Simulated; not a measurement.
# Ba3As4Li4, PBE with spin-orbit coupling: a self-consistent calculation at fixed positions

Program: an electronic-structure code (development build), plane waves with its own PAW datasets. The cell is strained, with displaced atoms. It was generated, and needn't be a real material.

## Input

Lengths are in Å, energies in eV and positions fractional. Keys for the starting density, mixing and convergence are left out.

```yaml
crystal:
  lattice:
    - [-0.041659, 7.208754, 0.087182]
    - [4.622337, -0.027314, -0.046961]
    - [2.368432, 3.495663, -8.100754]
  atoms:
    - { symbol: Ba, position: [0.020405, 0.94952, 0.991636] }
    - { symbol: Ba, position: [0.611031, 0.172876, 0.717632] }
    - { symbol: Ba, position: [0.344404, 0.857757, 0.258756] }
    - { symbol: As, position: [0.675571, 0.506442, 0.99044] }
    - { symbol: As, position: [0.363676, 0.501121, 0.004474] }
    - { symbol: As, position: [0.213208, 0.227036, 0.549315] }
    - { symbol: As, position: [0.775213, 0.818412, 0.393535] }
    - { symbol: Li, position: [0.616073, 0.292116, 0.371419] }
    - { symbol: Li, position: [0.031278, 0.3065, 0.343962] }
    - { symbol: Li, position: [0.37228, 0.706899, 0.672684] }
    - { symbol: Li, position: [0.938417, 0.615035, 0.661508] }
kpoints:
  mp_grid: { grid: [3, 4, 3], shift: [0.0, 0.0, 0.5] }
magnetization:
  noncollinear: true
  spin_orbit: true
scf:
  occupations: { method: fermi_dirac }
hamiltonian:
  pseudopotentials: { kind: paw_fr }
  xc: pbe
basis:
  ecutwfc: 420
```

## Result

- Free energy: -38115.4667 eV per cell, -3465.0424 eV per atom (its zero depends on the PAW datasets)
- Energy extrapolated to zero smearing: -38115.4576 eV per cell
- Valence electrons: 102
- k-points at the start of the run: 19
- Spin: spinor wavefunctions, with every site's spin moment under 0.01 μB

Electrons near each atom are the smooth valence density's integral over a sphere (radii in Å: Ba 1.40, As 1.40, Li 1.40). The spheres may overlap, only waves up to 11 Å⁻¹ are summed, and the values aren't ionic charges.

| Atom | Electrons |
|---|---|
| Ba 1 | 7.38 |
| Ba 2 | 7.41 |
| Ba 3 | 7.43 |
| As 4 | 14.25 |
| As 5 | 14.32 |
| As 6 | 14.02 |
| As 7 | 14.02 |
| Li 8 | 2.75 |
| Li 9 | 2.67 |
| Li 10 | 2.60 |
| Li 11 | 2.58 |

Long-wave Fourier components of the smooth valence density, as its integral over the cell times exp(-iG·r), in electrons:

| h k l | d, Å | Re | Im |
|---|---|---|---|
| 0 0 1 | 8.118 | 3.65 | -3.29 |
| 1 0 0 | 6.646 | -11.3 | 0.00 |
| 1 0 1 | 6.530 | -9.35 | 0.00 |
| 0 1 1 | 4.468 | -9.87 | 2.27 |
| 0 1 0 | 4.422 | -9.42 | 0.21 |
| 1 0 -1 | 4.378 | -15.0 | 3.34 |
| 1 0 2 | 4.279 | -19.2 | -2.37 |
| 0 0 2 | 4.059 | 28.3 | 4.98 |
| 1 -1 0 | 3.910 | 28.0 | -1.51 |
| 1 1 1 | 3.870 | 31.1 | -0.13 |
| 2 0 1 | 3.603 | 20.1 | 9.28 |
| 1 -1 -1 | 3.564 | -3.76 | -2.55 |
| 0 1 2 | 3.549 | -31.0 | -2.00 |
| 1 1 2 | 3.499 | -0.76 | -3.32 |

This state isn't known to be the ground state.
